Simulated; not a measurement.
# Sn4Mo4Cu4, PBE with spin-orbit coupling: a self-consistent calculation at fixed positions

Program: an electronic-structure code (development build), plane waves with its own PAW datasets. The cell is a known structure type with other elements put in, at an estimated volume. It was generated, and needn't be a real material.

## Input

Lengths are in Å, energies in eV and positions fractional. Keys for the starting density, mixing and convergence are left out.

```yaml
crystal:
  lattice:
    - [6.730941, 0.0, 0.0]
    - [0.0, 4.245229, 0.0]
    - [0.0, 0.0, 7.31075]
  atoms:
    - { symbol: Sn, position: [0.301, 0.25, 0.41] }
    - { symbol: Sn, position: [0.199, 0.75, 0.91] }
    - { symbol: Sn, position: [0.801, 0.25, 0.09] }
    - { symbol: Sn, position: [0.699, 0.75, 0.59] }
    - { symbol: Mo, position: [0.0, 0.25, 0.7] }
    - { symbol: Mo, position: [0.5, 0.75, 0.2] }
    - { symbol: Mo, position: [0.5, 0.25, 0.8] }
    - { symbol: Mo, position: [0.0, 0.75, 0.3] }
    - { symbol: Cu, position: [0.199, 0.25, 0.09] }
    - { symbol: Cu, position: [0.301, 0.75, 0.59] }
    - { symbol: Cu, position: [0.699, 0.25, 0.41] }
    - { symbol: Cu, position: [0.801, 0.75, 0.91] }
kpoints:
  mp_grid: { grid: [3, 4, 3], shift: [0.0, 0.5, 0.5] }
magnetization:
  noncollinear: true
  spin_orbit: true
scf:
  occupations: { method: gaussian, width: 0.2107 }
hamiltonian:
  pseudopotentials: { kind: paw_fr }
  xc: pbe
basis:
  ecutwfc: 420
```

## Result

- Free energy: -70431.2170 eV per cell, -5869.2681 eV per atom (its zero depends on the PAW datasets)
- Energy extrapolated to zero smearing: -70431.0699 eV per cell
- Valence electrons: 188
- k-points at the start of the run: 8
- Spin: spinor wavefunctions, with every site's spin moment under 0.01 μB

Electrons near each atom are the smooth valence density's integral over a sphere (radii in Å: Sn 1.40, Mo 1.40, Cu 1.40). The spheres may overlap, only waves up to 11 Å⁻¹ are summed, and the values aren't ionic charges.

| Atom | Electrons |
|---|---|
| Sn 1 | 12.58 |
| Sn 2 | 12.58 |
| Sn 3 | 12.58 |
| Sn 4 | 12.58 |
| Mo 5 | 12.31 |
| Mo 6 | 12.31 |
| Mo 7 | 12.31 |
| Mo 8 | 12.31 |
| Cu 9 | 18.86 |
| Cu 10 | 18.86 |
| Cu 11 | 18.86 |
| Cu 12 | 18.86 |

Long-wave Fourier components of the smooth valence density, as its integral over the cell times exp(-iG·r), in electrons:

| h k l | d, Å | Re | Im |
|---|---|---|---|
| 1 0 1 | 4.952 | 16.3 | 0.00 |
| 1 0 -1 | 4.952 | 16.3 | 0.00 |
| 0 1 1 | 3.671 | -19.1 | 0.00 |
| 0 1 -1 | 3.671 | 19.1 | 0.00 |
| 0 0 2 | 3.655 | 13.2 | 0.00 |
| 2 0 0 | 3.365 | -43.4 | 0.00 |
| 1 1 1 | 3.223 | -20.4 | 0.00 |
| 1 1 -1 | 3.223 | -20.4 | 0.00 |
| 1 -1 1 | 3.223 | 20.4 | 0.00 |
| 1 -1 -1 | 3.223 | 20.4 | 0.00 |
| 1 0 2 | 3.212 | -22.0 | 0.00 |
| 1 0 -2 | 3.212 | 22.0 | 0.00 |
| 2 0 1 | 3.057 | -8.16 | 0.00 |
| 2 0 -1 | 3.057 | 8.16 | 0.00 |

A later search on this cell and these settings reached a state 3.6 meV per atom lower, so the state above isn't the ground state.
